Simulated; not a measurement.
# F10As2, PBEsol with spin-orbit coupling: a self-consistent calculation at fixed positions

Program: an electronic-structure code (development build), plane waves with its own PAW datasets. The cell matches entry 1540289 of the Crystallography Open Database, at 1.042 times its volume per atom.

## Input

Lengths are in Å, energies in eV and positions fractional. Keys for the starting density, mixing and convergence are left out.

```yaml
crystal:
  lattice:
    - [2.92571, 5.067475, 0.0]
    - [-2.92571, 5.067475, 0.0]
    - [0.0, 0.0, 6.50338]
  atoms:
    - { symbol: F, position: [0.3333, 0.3334, 0.9853] }
    - { symbol: F, position: [0.6666, 0.6667, 0.4853] }
    - { symbol: F, position: [0.3333, 0.3334, 0.5147] }
    - { symbol: F, position: [0.6667, 0.6667, 0.0147] }
    - { symbol: F, position: [0.1681, 0.1681, 0.25] }
    - { symbol: F, position: [0.8319, 0.3362, 0.75] }
    - { symbol: F, position: [0.6638, 0.1681, 0.25] }
    - { symbol: F, position: [0.8319, 0.8319, 0.75] }
    - { symbol: F, position: [0.1681, 0.6638, 0.25] }
    - { symbol: F, position: [0.3362, 0.8319, 0.75] }
    - { symbol: As, position: [0.3333, 0.3334, 0.25] }
    - { symbol: As, position: [0.6666, 0.6667, 0.75] }
kpoints:
  mp_grid: { grid: [4, 4, 3], shift: [0.0, 0.0, 0.0] }
magnetization:
  noncollinear: true
  spin_orbit: true
scf:
  occupations: { method: fermi_dirac, width: 0.0414 }
hamiltonian:
  pseudopotentials: { kind: paw_fr }
  xc: pbesol
basis:
  ecutwfc: 420
```

## Result

- Free energy: -17627.6080 eV per cell, -1468.9673 eV per atom (its zero depends on the PAW datasets)
- Energy extrapolated to zero smearing: -17627.6080 eV per cell
- Valence electrons: 100
- k-points at the start of the run: 26
- Spin: spinor wavefunctions, with every site's spin moment under 0.01 μB

Electrons near each atom are the smooth valence density's integral over a sphere (radii in Å: F 0.96, As 1.40). The spheres may overlap, only waves up to 11 Å⁻¹ are summed, and the values aren't ionic charges.

| Atom | Electrons |
|---|---|
| F 1 | 6.74 |
| F 2 | 6.74 |
| F 3 | 6.74 |
| F 4 | 6.74 |
| F 5 | 6.75 |
| F 6 | 6.75 |
| F 7 | 6.75 |
| F 8 | 6.75 |
| F 9 | 6.75 |
| F 10 | 6.75 |
| As 11 | 17.53 |
| As 12 | 17.53 |

Long-wave Fourier components of the smooth valence density, as its integral over the cell times exp(-iG·r), in electrons:

| h k l | d, Å | Re | Im |
|---|---|---|---|
| 0 1 0 | 5.067 | -19.1 | 0.01 |
| 1 0 0 | 5.067 | -19.1 | -0.01 |
| 1 1 0 | 5.067 | -19.1 | 0.00 |
| 0 1 1 | 3.997 | -28.2 | 0.01 |
| 0 1 -1 | 3.997 | 28.2 | -0.01 |
| 1 0 1 | 3.997 | -28.2 | 0.00 |
| 1 0 -1 | 3.997 | 28.2 | 0.01 |
| 1 1 1 | 3.997 | 28.2 | 0.00 |
| 1 1 -1 | 3.997 | -28.2 | 0.00 |
| 0 0 2 | 3.252 | -31.5 | 0.00 |
| 1 -1 0 | 2.926 | 29.8 | 0.02 |
| 1 2 0 | 2.926 | 29.8 | -0.02 |
| 2 1 0 | 2.926 | 29.8 | 0.01 |
| 0 1 2 | 2.737 | -5.72 | 0.00 |

This state isn't known to be the ground state.
